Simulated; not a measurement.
# TeNa2, a composed functional: a self-consistent calculation at fixed positions

Program: an electronic-structure code (development build), plane waves with its own PAW datasets. The cell is strained, with displaced atoms. It was generated, and needn't be a real material.

## Input

Lengths are in Å, energies in eV and positions fractional. Keys for the starting density, mixing and convergence are left out.

```yaml
crystal:
  lattice:
    - [-0.002594, 3.64994, 3.651054]
    - [3.640344, 0.000906, 3.647554]
    - [3.63943, 3.645526, 0.00182]
  atoms:
    - { symbol: Te, position: [0.023599, 0.069343, 0.99718] }
    - { symbol: Na, position: [0.302739, 0.332177, 0.17342] }
    - { symbol: Na, position: [0.741815, 0.755565, 0.729353] }
kpoints:
  mp_grid: { grid: [3, 3, 3], shift: [0, 0, 0] }
magnetization:
  spin_polarized: false
scf:
  occupations: { method: fermi_dirac }
hamiltonian:
  pseudopotentials: { kind: paw }
  xc: { preset: r2scan0, exx: 0.152 }
basis:
  ecutwfc: 500
```

## Result

The hybrid ran on the mesh above. Its free energy and density were then corrected to a 4×4×4 mesh, by adding the change that an r2SCAN run showed between the two meshes.

- Free energy: -9974.9915 eV per cell, -3324.9972 eV per atom (its zero depends on the PAW datasets)
- Valence electrons: 34
- k-points at the start of the run: 14
- Spin: not polarised

Electrons near each atom are the smooth valence density's integral over a sphere (radii in Å: Te 1.40, Na 1.40). The spheres may overlap, only waves up to 11 Å⁻¹ are summed, and the values aren't ionic charges.

| Atom | Electrons |
|---|---|
| Te 1 | 14.22 |
| Na 2 | 8.25 |
| Na 3 | 8.26 |

Long-wave Fourier components of the smooth valence density, as its integral over the cell times exp(-iG·r), in electrons:

| h k l | d, Å | Re | Im |
|---|---|---|---|
| 1 0 0 | 4.214 | 9.19 | -1.40 |
| 1 1 1 | 4.210 | 13.9 | -6.92 |
| 0 1 0 | 4.208 | 7.57 | -4.16 |
| 0 0 1 | 4.207 | 14.6 | 0.98 |
| 1 1 0 | 3.648 | -2.63 | -0.86 |
| 1 0 1 | 3.647 | -3.12 | -3.78 |
| 0 1 1 | 3.641 | -4.14 | -4.89 |
| 2 1 1 | 2.581 | 17.0 | -8.03 |
| 1 -1 0 | 2.578 | 20.0 | 3.95 |
| 1 0 -1 | 2.578 | 18.4 | -6.35 |
| 0 1 -1 | 2.578 | 16.7 | -9.77 |
| 1 2 1 | 2.577 | 14.5 | -10.9 |
| 1 1 2 | 2.576 | 19.1 | -1.76 |
| 2 1 0 | 2.201 | 10.6 | -7.98 |

This state isn't known to be the ground state.
